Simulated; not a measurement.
# Mg3Pt3Nd3, r2SCAN: a self-consistent calculation at fixed positions

Program: an electronic-structure code (development build), plane waves with its own PAW datasets. The cell is a known structure type with other elements put in, at an estimated volume. It was generated, and needn't be a real material.

## Input

Lengths are in Å, energies in eV and positions fractional. Keys for the starting density, mixing and convergence are left out.

```yaml
crystal:
  lattice:
    - [3.722118, 6.446897, 0.0]
    - [-3.722118, 6.446897, 0.0]
    - [0.0, 0.0, 4.062291]
  atoms:
    - { symbol: Mg, position: [0.754, 0.246, 0.5] }
    - { symbol: Mg, position: [0.246, 0.0, 0.5] }
    - { symbol: Mg, position: [0.0, 0.754, 0.5] }
    - { symbol: Pt, position: [0.0, 0.0, 0.0] }
    - { symbol: Pt, position: [0.3333, 0.3334, 0.5] }
    - { symbol: Pt, position: [0.6667, 0.6666, 0.5] }
    - { symbol: Nd, position: [0.4125, 0.5875, 0.0] }
    - { symbol: Nd, position: [0.5875, 0.0, 0.0] }
    - { symbol: Nd, position: [0.0, 0.4125, 0.0] }
kpoints:
  mp_grid: { grid: [3, 3, 5], shift: [0.0, 0.0, 0.5] }
magnetization:
  spin_polarized: false
scf:
  occupations: { method: fermi_dirac }
hamiltonian:
  pseudopotentials: { kind: paw }
  xc: r2scan
basis:
  ecutwfc: 500
```

## Result

- Free energy: -65425.3899 eV per cell, -7269.4878 eV per atom (its zero depends on the PAW datasets)
- Energy extrapolated to zero smearing: -65424.8498 eV per cell
- Valence electrons: 126
- k-points at the start of the run: 23 (the crystal's symmetry wasn't imposed)
- Spin: not polarised

Electrons near each atom are the smooth valence density's integral over a sphere (radii in Å: Mg 1.40, Pt 1.40, Nd 1.40). The spheres may overlap, only waves up to 11 Å⁻¹ are summed, and the values aren't ionic charges.

| Atom | Electrons |
|---|---|
| Mg 1 | 9.11 |
| Mg 2 | 9.11 |
| Mg 3 | 9.11 |
| Pt 4 | 17.10 |
| Pt 5 | 17.09 |
| Pt 6 | 17.09 |
| Nd 7 | 11.56 |
| Nd 8 | 11.56 |
| Nd 9 | 11.56 |

Long-wave Fourier components of the smooth valence density, as its integral over the cell times exp(-iG·r), in electrons:

| h k l | d, Å | Re | Im |
|---|---|---|---|
| 0 1 0 | 6.447 | 1.40 | 0.00 |
| 1 0 0 | 6.447 | 1.42 | 0.00 |
| 1 1 0 | 6.447 | 1.42 | 0.00 |
| 0 0 1 | 4.062 | -11.1 | 0.00 |
| 1 -1 0 | 3.722 | 21.1 | 0.78 |
| 1 2 0 | 3.722 | 21.1 | 0.78 |
| 2 1 0 | 3.722 | 21.1 | -0.78 |
| 0 1 1 | 3.437 | 11.2 | -0.01 |
| 0 1 -1 | 3.437 | 11.3 | 0.00 |
| 1 0 1 | 3.437 | 11.2 | 0.00 |
| 1 0 -1 | 3.437 | 11.2 | 0.01 |
| 1 1 1 | 3.437 | 11.2 | 0.01 |
| 1 1 -1 | 3.437 | 11.2 | -0.01 |
| 0 2 0 | 3.223 | 6.31 | 0.00 |

This state isn't known to be the ground state.
